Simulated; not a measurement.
# F6Cr2K2, PBE: a self-consistent calculation at fixed positions

Program: an electronic-structure code (development build), plane waves with its own PAW datasets. The cell is strained, with displaced atoms. It was generated, and needn't be a real material.

## Input

Lengths are in Å, energies in eV and positions fractional. Keys for the starting density, mixing and convergence are left out.

```yaml
crystal:
  lattice:
    - [-2.988094, 2.957405, 3.863069]
    - [2.968508, -2.976614, 3.862784]
    - [2.956215, 2.944734, -3.877562]
  atoms:
    - { symbol: F, position: [0.736732, 0.259968, 0.501102] }
    - { symbol: F, position: [0.267124, 0.755262, 0.536793] }
    - { symbol: Cr, position: [0.467335, 0.9784, 0.45966] }
    - { symbol: Cr, position: [0.016092, 0.499269, 0.520613] }
    - { symbol: K, position: [0.267669, 0.27866, 0.046741] }
    - { symbol: K, position: [0.77011, 0.773104, 0.015239] }
    - { symbol: F, position: [0.743403, 0.273649, 0.988079] }
    - { symbol: F, position: [0.266132, 0.295754, 0.521399] }
    - { symbol: F, position: [0.25583, 0.751389, 0.014919] }
    - { symbol: F, position: [0.799934, 0.751739, 0.523606] }
kpoints:
  mp_grid: { grid: [4, 4, 4], shift: [0.0, 0.0, 0.0] }
magnetization:
  spin_polarized: false
scf:
  occupations: { method: fermi_dirac }
  lower_state_search: "off"
hamiltonian:
  pseudopotentials: { kind: paw }
  xc: pbe
basis:
  ecutwfc: 420
```

## Result

- Free energy: -14684.7146 eV per cell, -1468.4715 eV per atom (its zero depends on the PAW datasets)
- Energy extrapolated to zero smearing: -14684.5003 eV per cell
- Valence electrons: 88
- k-points at the start of the run: 36
- Spin: not polarised

Electrons near each atom are the smooth valence density's integral over a sphere (radii in Å: F 0.96, Cr 1.40, K 1.40). The spheres may overlap, only waves up to 11 Å⁻¹ are summed, and the values aren't ionic charges.

| Atom | Electrons |
|---|---|
| F 1 | 6.75 |
| F 2 | 6.77 |
| Cr 3 | 13.69 |
| Cr 4 | 13.99 |
| K 5 | 7.85 |
| K 6 | 7.84 |
| F 7 | 6.69 |
| F 8 | 6.74 |
| F 9 | 6.77 |
| F 10 | 6.71 |

Long-wave Fourier components of the smooth valence density, as its integral over the cell times exp(-iG·r), in electrons:

| h k l | d, Å | Re | Im |
|---|---|---|---|
| 1 0 -1 | 4.713 | 0.56 | -0.67 |
| 0 1 -1 | 4.701 | 2.57 | 3.09 |
| 0 1 0 | 4.690 | -3.16 | 1.85 |
| 1 0 0 | 4.679 | -0.10 | -3.70 |
| 1 -1 0 | 4.204 | -21.9 | -1.22 |
| 0 0 1 | 4.159 | -21.3 | -0.70 |
| 1 1 -1 | 3.863 | 21.1 | -1.79 |
| 1 -1 -1 | 2.962 | 17.4 | 0.65 |
| 1 -1 1 | 2.951 | 17.1 | -0.24 |
| 2 0 -1 | 2.845 | -17.5 | -2.35 |
| 0 2 -1 | 2.844 | -17.2 | 0.00 |
| 1 1 -2 | 2.840 | -17.1 | 1.07 |
| 1 1 0 | 2.820 | -15.4 | 2.75 |
| 2 -1 -1 | 2.516 | -2.54 | -0.35 |

This state isn't known to be the ground state.
